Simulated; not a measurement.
# Mg2Pb2Li4, a composed functional: a self-consistent calculation at fixed positions

Program: an electronic-structure code (development build), plane waves with its own PAW datasets. The cell is a known structure type with other elements put in, at an estimated volume, with no exact symmetry. It was generated, and needn't be a real material.

## Input

Lengths are in Å, energies in eV and positions fractional. Keys for the starting density, mixing and convergence are left out.

```yaml
crystal:
  lattice:
    - [-3.40351118, 0.00600119, 3.4129234]
    - [3.39348407, -0.00665125, 3.40289629]
    - [-0.01265244, 6.80811549, -0.00064905]
  atoms:
    - { symbol: Mg, position: [0.980858, 0.9749, 0.997236] }
    - { symbol: Mg, position: [0.475231, 0.477501, 0.471657] }
    - { symbol: Pb, position: [0.964159, 0.988972, 0.479753] }
    - { symbol: Pb, position: [0.461043, 0.51772, 0.031039] }
    - { symbol: Li, position: [0.923542, 0.553841, 0.230454] }
    - { symbol: Li, position: [0.508993, 0.878847, 0.714872] }
    - { symbol: Li, position: [0.034173, 0.582395, 0.697127] }
    - { symbol: Li, position: [0.531123, 0.999205, 0.246955] }
kpoints:
  mp_grid: { grid: [4, 4, 3], shift: [0.0, 0.5, 0.5] }
magnetization:
  spin_polarized: false
scf:
  occupations: { method: fermi_dirac }
  lower_state_search: "off"
hamiltonian:
  pseudopotentials: { kind: paw }
  xc: { exchange: { rpbe: 0.68, rpw86: 0.32 }, correlation: pbe }
basis:
  ecutwfc: 420
```

## Result

- Free energy: -28568.2049 eV per cell, -3571.0256 eV per atom (its zero depends on the PAW datasets)
- Energy extrapolated to zero smearing: -28568.1670 eV per cell
- Valence electrons: 60
- k-points at the start of the run: 24
- Spin: not polarised

Electrons near each atom are the smooth valence density's integral over a sphere (radii in Å: Mg 1.40, Pb 1.40, Li 1.40). The spheres may overlap, only waves up to 11 Å⁻¹ are summed, and the values aren't ionic charges.

| Atom | Electrons |
|---|---|
| Mg 1 | 8.82 |
| Mg 2 | 8.90 |
| Pb 3 | 12.18 |
| Pb 4 | 12.15 |
| Li 5 | 2.91 |
| Li 6 | 2.77 |
| Li 7 | 2.83 |
| Li 8 | 2.87 |

Long-wave Fourier components of the smooth valence density, as the integral over the cell of the density times exp(-iG·r), in electrons:

| h k l | d, Å | Re | Im |
|---|---|---|---|
| 0 0 1 | 6.808 | -1.05 | -5.57 |
| 1 0 0 | 4.820 | -0.20 | 0.70 |
| 0 1 0 | 4.806 | -0.20 | 5.71 |
| 1 0 1 | 3.938 | -1.52 | 0.26 |
| 0 1 -1 | 3.931 | -1.53 | 0.38 |
| 1 0 -1 | 3.929 | -4.20 | -4.19 |
| 0 1 1 | 3.921 | -4.83 | 3.86 |
| 1 1 0 | 3.408 | 23.9 | 7.99 |
| 0 0 2 | 3.404 | 23.2 | -0.88 |
| 1 -1 0 | 3.398 | 24.7 | 3.87 |
| 1 1 -1 | 3.048 | -0.11 | 1.04 |
| 1 1 1 | 3.047 | 1.68 | -3.91 |
| 1 -1 1 | 3.045 | -0.78 | -2.54 |
| 1 -1 -1 | 3.036 | 1.40 | 4.05 |

This state isn't known to be the ground state.
